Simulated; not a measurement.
# KCd3BeP3, r2SCAN0: a self-consistent calculation at fixed positions

Program: an electronic-structure code (development build), plane waves with its own PAW datasets. The cell is a crystal's, with a point defect. It was generated, and needn't be a real material.

## Input

Lengths are in Å, energies in eV and positions fractional. Keys for the starting density, mixing and convergence are left out.

```yaml
crystal:
  lattice:
    - [4.098281, 0.028876, -0.050637]
    - [-2.024133, 3.590362, 0.036995]
    - [-2.177984, 1.223689, 10.840894]
  atoms:
    - { symbol: K, position: [0.502017, 0.506783, 0.4995] }
    - { symbol: Cd, position: [0.092353, 0.902401, 0.266804] }
    - { symbol: Cd, position: [0.879638, 0.080453, 0.733261] }
    - { symbol: Cd, position: [0.290029, 0.678325, 0.9073] }
    - { symbol: Be, position: [0.694129, 0.276942, 0.096831] }
    - { symbol: P, position: [0.220126, 0.76081, 0.685016] }
    - { symbol: P, position: [0.783572, 0.224933, 0.311069] }
    - { symbol: P, position: [0.002434, 0.998032, 0.002965] }
kpoints:
  mp_grid: { grid: [3, 3, 1], shift: [0, 0, 0] }
magnetization:
  spin_polarized: false
scf:
  occupations: { method: fermi_dirac, width: 0.0156 }
hamiltonian:
  pseudopotentials: { kind: paw }
  xc: r2scan0
basis:
  ecutwfc: 500
```

## Result

The hybrid ran on the mesh above. Its free energy and density were then corrected to a 5×5×2 mesh, by adding the change that an r2SCAN run showed between the two meshes.

- Free energy: -28717.3446 eV per cell, -3589.6681 eV per atom (its zero depends on the PAW datasets)
- Valence electrons: 86
- k-points at the start of the run: 5
- Spin: not polarised

Electrons near each atom are the smooth valence density's integral over a sphere (radii in Å: K 1.40, Cd 1.40, Be 1.31, P 1.39). The spheres may overlap, only waves up to 11 Å⁻¹ are summed, and the values aren't ionic charges.

| Atom | Electrons |
|---|---|
| K 1 | 7.92 |
| Cd 2 | 19.01 |
| Cd 3 | 19.04 |
| Cd 4 | 18.94 |
| Be 5 | 1.45 |
| P 6 | 4.87 |
| P 7 | 4.79 |
| P 8 | 4.60 |

Long-wave Fourier components of the smooth valence density, as its integral over the cell times exp(-iG·r), in electrons:

| h k l | d, Å | Re | Im |
|---|---|---|---|
| 0 0 1 | 10.809 | 6.03 | 9.40 |
| 0 0 2 | 5.404 | -21.2 | 14.5 |
| 0 0 3 | 3.603 | 7.98 | 14.0 |
| 0 1 0 | 3.580 | 15.9 | 14.4 |
| 1 0 0 | 3.555 | 17.0 | -11.7 |
| 1 -1 -1 | 3.529 | 19.3 | 14.3 |
| 0 1 1 | 3.524 | 3.19 | 7.27 |
| 1 0 -1 | 3.513 | 7.52 | -8.12 |
| 1 -1 0 | 3.441 | 1.58 | 9.82 |
| 0 1 -1 | 3.285 | -3.87 | 12.6 |
| 1 -1 -2 | 3.275 | 0.85 | 12.3 |
| 1 0 1 | 3.256 | -3.76 | -14.7 |
| 1 0 -2 | 3.162 | -40.1 | -4.31 |
| 0 1 2 | 3.160 | -41.2 | -1.78 |

This state isn't known to be the ground state.
